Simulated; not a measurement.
# Ni5Th, PBE0: a self-consistent calculation at fixed positions

Program: an electronic-structure code (development build), plane waves with its own PAW datasets. The cell is strained, with displaced atoms. It was generated, and needn't be a real material.

## Input

Lengths are in Å, energies in eV and positions fractional. Keys for the starting density, mixing and convergence are left out.

```yaml
crystal:
  lattice:
    - [2.345154, 4.372095, -0.097149]
    - [-2.416109, 4.413061, -0.110652]
    - [0.010924, -0.097056, 4.146527]
  atoms:
    - { symbol: Ni, position: [0.336772, 0.346822, 0.019029] }
    - { symbol: Ni, position: [0.652749, 0.678818, 0.002032] }
    - { symbol: Ni, position: [0.459029, 0.542392, 0.500421] }
    - { symbol: Ni, position: [0.488902, 0.001092, 0.496836] }
    - { symbol: Ni, position: [0.962385, 0.506046, 0.459785] }
    - { symbol: Th, position: [0.996065, 0.997217, 0.000976] }
kpoints:
  mp_grid: { grid: [3, 3, 3], shift: [0, 0, 0] }
magnetization:
  spin_polarized: false
scf:
  occupations: { method: fermi_dirac }
hamiltonian:
  pseudopotentials: { kind: paw }
  xc: pbe0
basis:
  ecutwfc: 420
```

## Result

The hybrid ran on the mesh above. Its free energy and density were then corrected to a 4×4×4 mesh, by adding the change that a PBE run showed between the two meshes.

- Free energy: -42422.5649 eV per cell, -7070.4275 eV per atom (its zero depends on the PAW datasets)
- Valence electrons: 102
- k-points at the start of the run: 14
- Spin: not polarised

Electrons near each atom are the smooth valence density's integral over a sphere (radii in Å: Ni 1.38, Th 1.40). The spheres may overlap, only waves up to 11 Å⁻¹ are summed, and the values aren't ionic charges.

| Atom | Electrons |
|---|---|
| Ni 1 | 17.92 |
| Ni 2 | 18.00 |
| Ni 3 | 17.89 |
| Ni 4 | 17.92 |
| Ni 5 | 17.91 |
| Th 6 | 8.55 |

Long-wave Fourier components of the smooth valence density, as the integral over the cell of the density times exp(-iG·r), in electrons:

| h k l | d, Å | Re | Im |
|---|---|---|---|
| 1 1 0 | 4.388 | -22.7 | -3.27 |
| 0 1 0 | 4.214 | -24.2 | 5.97 |
| 1 0 0 | 4.156 | -26.0 | -1.83 |
| 0 0 1 | 4.143 | -8.71 | -6.23 |
| 1 1 -1 | 3.086 | 4.11 | -0.12 |
| 0 1 -1 | 2.995 | 3.90 | -6.86 |
| 1 0 -1 | 2.961 | 3.22 | 3.18 |
| 1 1 1 | 2.944 | 5.03 | 8.57 |
| 0 1 1 | 2.915 | 1.58 | 1.33 |
| 1 0 1 | 2.908 | 2.17 | -1.14 |
| 1 2 0 | 2.511 | 14.9 | 1.63 |
| 2 1 0 | 2.474 | 15.8 | -6.81 |
| 1 -1 0 | 2.380 | 12.6 | 4.55 |
| 2 2 0 | 2.194 | 20.9 | 7.00 |

This state isn't known to be the ground state. Spin polarisation was switched off, and a magnetic state may lie much lower.
